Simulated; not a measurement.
# Os2AlGd2, PBE: a self-consistent calculation at fixed positions

Program: an electronic-structure code (development build), plane waves with its own PAW datasets. The cell is a known structure type with other elements put in, then strained and with its atoms displaced. It was generated, and needn't be a real material.

## Input

Lengths are in Å, energies in eV and positions fractional. Keys for the starting density, mixing and convergence are left out.

```yaml
crystal:
  lattice:
    - [-2.14706, 2.881019, 4.467419]
    - [4.289812, 0.000753, -0.002556]
    - [2.148071, 2.877376, -4.464585]
  atoms:
    - { symbol: Os, position: [0.713916, 0.53615, 0.697062], spin: 2.0 }
    - { symbol: Os, position: [0.283513, 0.455384, 0.263203], spin: 2.0 }
    - { symbol: Al, position: [0.989092, 0.961422, 0.952555] }
    - { symbol: Gd, position: [0.338226, 0.807987, 0.694691], spin: 7.0 }
    - { symbol: Gd, position: [0.708077, 0.217391, 0.329606], spin: 7.0 }
kpoints:
  mp_grid: { grid: [4, 5, 4], shift: [0.5, 0.5, 0.0] }
magnetization:
  spin_polarized: true
scf:
  occupations: { method: fermi_dirac }
hamiltonian:
  pseudopotentials: { kind: paw }
  xc: pbe
basis:
  ecutwfc: 420
```

## Result

- Free energy: -41971.8607 eV per cell, -8394.3721 eV per atom (its zero depends on the PAW datasets)
- Energy extrapolated to zero smearing: -41971.8008 eV per cell
- Valence electrons: 71
- k-points at the start of the run: 40
- Spin: collinear
- Total spin moment of the cell: about 14.0 μB

Electrons near each atom are the smooth valence density's integral over a sphere (radii in Å: Os 1.40, Al 1.40, Gd 1.40). The spheres may overlap, only waves up to 11 Å⁻¹ are summed, and the values aren't ionic charges. The spin moments are the program's own, from other spheres that don't overlap.

| Atom | Electrons | Spin moment, μB |
|---|---|---|
| Os 1 | 15.00 | -0.08 |
| Os 2 | 14.84 | -0.11 |
| Al 3 | 2.31 | 0.00 |
| Gd 4 | 15.81 | 6.93 |
| Gd 5 | 15.84 | 6.93 |

Long-wave Fourier components of the smooth valence density, as its integral over the cell times exp(-iG·r), in electrons:

| h k l | d, Å | Re | Im |
|---|---|---|---|
| 1 0 0 | 4.842 | -15.1 | 1.72 |
| 0 0 1 | 4.837 | -15.3 | 0.72 |
| 1 0 -1 | 4.465 | 7.72 | -1.97 |
| 1 -1 -1 | 3.869 | -7.50 | 2.71 |
| 0 1 0 | 3.865 | -13.7 | -0.84 |
| 0 1 1 | 3.441 | -23.1 | 3.85 |
| 1 -1 0 | 3.440 | -12.7 | 1.17 |
| 1 0 1 | 2.879 | 4.26 | -6.35 |
| 2 -1 -1 | 2.727 | 18.7 | -2.65 |
| 1 -1 -2 | 2.726 | 10.0 | 0.95 |
| 1 1 0 | 2.725 | 14.0 | -3.15 |
| 0 1 -1 | 2.723 | 22.0 | -0.76 |
| 2 0 -1 | 2.645 | 13.8 | -3.36 |
| 1 0 -2 | 2.643 | 14.8 | 0.72 |

This state isn't known to be the ground state.
